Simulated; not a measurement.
# ZrCaAu4O8, a composed functional: a self-consistent calculation at fixed positions

Program: an electronic-structure code (development build), plane waves with its own PAW datasets. The cell is a crystal's, with a point defect. It was generated, and needn't be a real material.

## Input

Lengths are in Å, energies in eV and positions fractional. Keys for the starting density, mixing and convergence are left out.

```yaml
crystal:
  lattice:
    - [-0.068715, 6.203744, -0.116898]
    - [5.828053, -0.068715, -0.026906]
    - [2.902236, 3.165564, -4.982883]
  atoms:
    - { symbol: Zr, position: [0.328208, 0.103939, 0.772974] }
    - { symbol: Ca, position: [0.609767, 0.837206, 0.28347] }
    - { symbol: Au, position: [0.51532, 0.490659, 0.017566] }
    - { symbol: Au, position: [0.975669, 0.487753, 0.543282] }
    - { symbol: Au, position: [0.995903, 0.490461, 0.978322] }
    - { symbol: Au, position: [0.977355, 0.030506, 0.475168] }
    - { symbol: O, position: [0.359156, 0.447793, 0.354068] }
    - { symbol: O, position: [0.947202, 0.289285, 0.82225] }
    - { symbol: O, position: [0.754026, 0.156444, 0.350281] }
    - { symbol: O, position: [0.726385, 0.859618, 0.819657] }
    - { symbol: O, position: [0.62964, 0.527462, 0.647005] }
    - { symbol: O, position: [0.008759, 0.754812, 0.136203] }
    - { symbol: O, position: [0.20242, 0.820349, 0.689366] }
    - { symbol: O, position: [0.276799, 0.098951, 0.176044] }
kpoints:
  mp_grid: { grid: [4, 4, 4], shift: [0.5, 0.5, 0.5] }
magnetization:
  spin_polarized: false
scf:
  occupations: { method: gaussian, width: 0.0262 }
  lower_state_search: "off"
hamiltonian:
  pseudopotentials: { kind: paw }
  xc: { exchange: b88, correlation: lyp }
total_charge: 2
basis:
  ecutwfc: 420
```

## Result

- Free energy: -63292.3094 eV per cell, -4520.8792 eV per atom (its zero depends on the PAW datasets)
- Energy extrapolated to zero smearing: -63292.3094 eV per cell
- Valence electrons: 144
- k-points at the start of the run: 32
- Spin: not polarised

Electrons near each atom are the smooth valence density's integral over a sphere (radii in Å: Zr 1.40, Ca 1.40, Au 1.40, O 0.95). The spheres may overlap, only waves up to 11 Å⁻¹ are summed, and the values aren't ionic charges.

| Atom | Electrons |
|---|---|
| Zr 1 | 9.50 |
| Ca 2 | 8.45 |
| Au 3 | 18.35 |
| Au 4 | 18.91 |
| Au 5 | 18.38 |
| Au 6 | 18.91 |
| O 7 | 5.74 |
| O 8 | 6.11 |
| O 9 | 5.66 |
| O 10 | 5.86 |
| O 11 | 5.64 |
| O 12 | 5.58 |
| O 13 | 5.75 |
| O 14 | 5.74 |

Long-wave Fourier components of the smooth valence density, as its integral over the cell times exp(-iG·r), in electrons:

| h k l | d, Å | Re | Im |
|---|---|---|---|
| 1 0 1 | 5.336 | -17.5 | 3.73 |
| 1 0 0 | 5.152 | 24.3 | 5.22 |
| 0 1 1 | 5.032 | -20.8 | -3.56 |
| 0 1 0 | 4.989 | -18.8 | -3.77 |
| 0 0 1 | 4.908 | -0.91 | 4.52 |
| 1 -1 0 | 4.295 | 4.71 | -1.36 |
| 1 1 1 | 4.197 | 4.26 | -7.40 |
| 1 -1 1 | 3.264 | 8.11 | -18.2 |
| 1 1 2 | 3.244 | 4.19 | 1.28 |
| 1 -1 -1 | 3.201 | -7.64 | 0.66 |
| 1 1 0 | 3.139 | -4.47 | -7.78 |
| 2 0 1 | 3.099 | 3.88 | -7.06 |
| 1 0 2 | 2.941 | 16.6 | 5.68 |
| 0 2 1 | 2.913 | -7.90 | 7.49 |

This state isn't known to be the ground state.
